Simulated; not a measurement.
# Li2Nb2O4, PBE: a self-consistent calculation at fixed positions

Program: an electronic-structure code (development build), plane waves with its own PAW datasets. The cell matches entry 1008671 of the Crystallography Open Database, at 0.996 times its volume per atom.

## Input

Lengths are in Å, energies in eV and positions fractional. Keys for the starting density, mixing and convergence are left out.

```yaml
crystal:
  lattice:
    - [2.91714148, 0.0, 0.0]
    - [-1.45857074, 2.52631842, 0.0]
    - [0.0, 0.0, 10.44518408]
  atoms:
    - { symbol: Li, position: [0.0, 0.0, 0.0] }
    - { symbol: Li, position: [0.0, 0.0, 0.5] }
    - { symbol: Nb, position: [0.3333, 0.6667, 0.75], spin: 1, spin_axis: [0.84138, -0.36668, -0.39701] }
    - { symbol: Nb, position: [0.6666, 0.3333, 0.25], spin: 1, spin_axis: [-0.27031, 0.80572, -0.52702] }
    - { symbol: O, position: [0.3333, 0.6667, 0.1285] }
    - { symbol: O, position: [0.6666, 0.3333, 0.6285] }
    - { symbol: O, position: [0.3333, 0.6667, 0.3715] }
    - { symbol: O, position: [0.6667, 0.3334, 0.8715] }
kpoints:
  mp_grid: { grid: [7, 7, 2], shift: [0.0, 0.0, 0.0] }
magnetization:
  noncollinear: true
  spin_orbit: false
scf:
  occupations: { method: cold, width: 0.1149 }
hamiltonian:
  pseudopotentials: { kind: paw }
  xc: pbe
basis:
  ecutwfc: 420
```

## Result

- Free energy: -11792.7745 eV per cell, -1474.0968 eV per atom (its zero depends on the PAW datasets)
- Energy extrapolated to zero smearing: -11792.7745 eV per cell
- Valence electrons: 56
- k-points at the start of the run: 50
- Spin: spinor wavefunctions, with every site's spin moment under 0.01 μB

Electrons near each atom are the smooth valence density's integral over a sphere (radii in Å: Li 1.40, Nb 1.40, O 0.95). The spheres may overlap, only waves up to 11 Å⁻¹ are summed, and the values aren't ionic charges.

| Atom | Electrons |
|---|---|
| Li 1 | 3.20 |
| Li 2 | 3.20 |
| Nb 3 | 11.95 |
| Nb 4 | 11.95 |
| O 5 | 5.78 |
| O 6 | 5.78 |
| O 7 | 5.78 |
| O 8 | 5.78 |

Long-wave Fourier components of the smooth valence density, as its integral over the cell times exp(-iG·r), in electrons:

| h k l | d, Å | Re | Im |
|---|---|---|---|
| 0 0 2 | 5.223 | -16.5 | 0.00 |
| 0 0 4 | 2.611 | -0.90 | 0.00 |
| 1 0 0 | 2.526 | -9.82 | 0.00 |
| 1 -1 0 | 2.526 | -9.83 | 0.00 |
| 0 1 0 | 2.526 | -9.82 | 0.00 |
| 1 0 1 | 2.455 | -0.48 | 0.00 |
| 1 0 -1 | 2.455 | 0.49 | 0.00 |
| 1 -1 1 | 2.455 | 0.48 | 0.00 |
| 1 -1 -1 | 2.455 | -0.48 | 0.00 |
| 0 1 1 | 2.455 | 0.48 | 0.00 |
| 0 1 -1 | 2.455 | -0.48 | 0.00 |
| 1 0 2 | 2.274 | 8.04 | 0.00 |
| 1 0 -2 | 2.274 | 8.04 | 0.00 |
| 1 -1 2 | 2.274 | 8.04 | 0.00 |

This state isn't known to be the ground state.
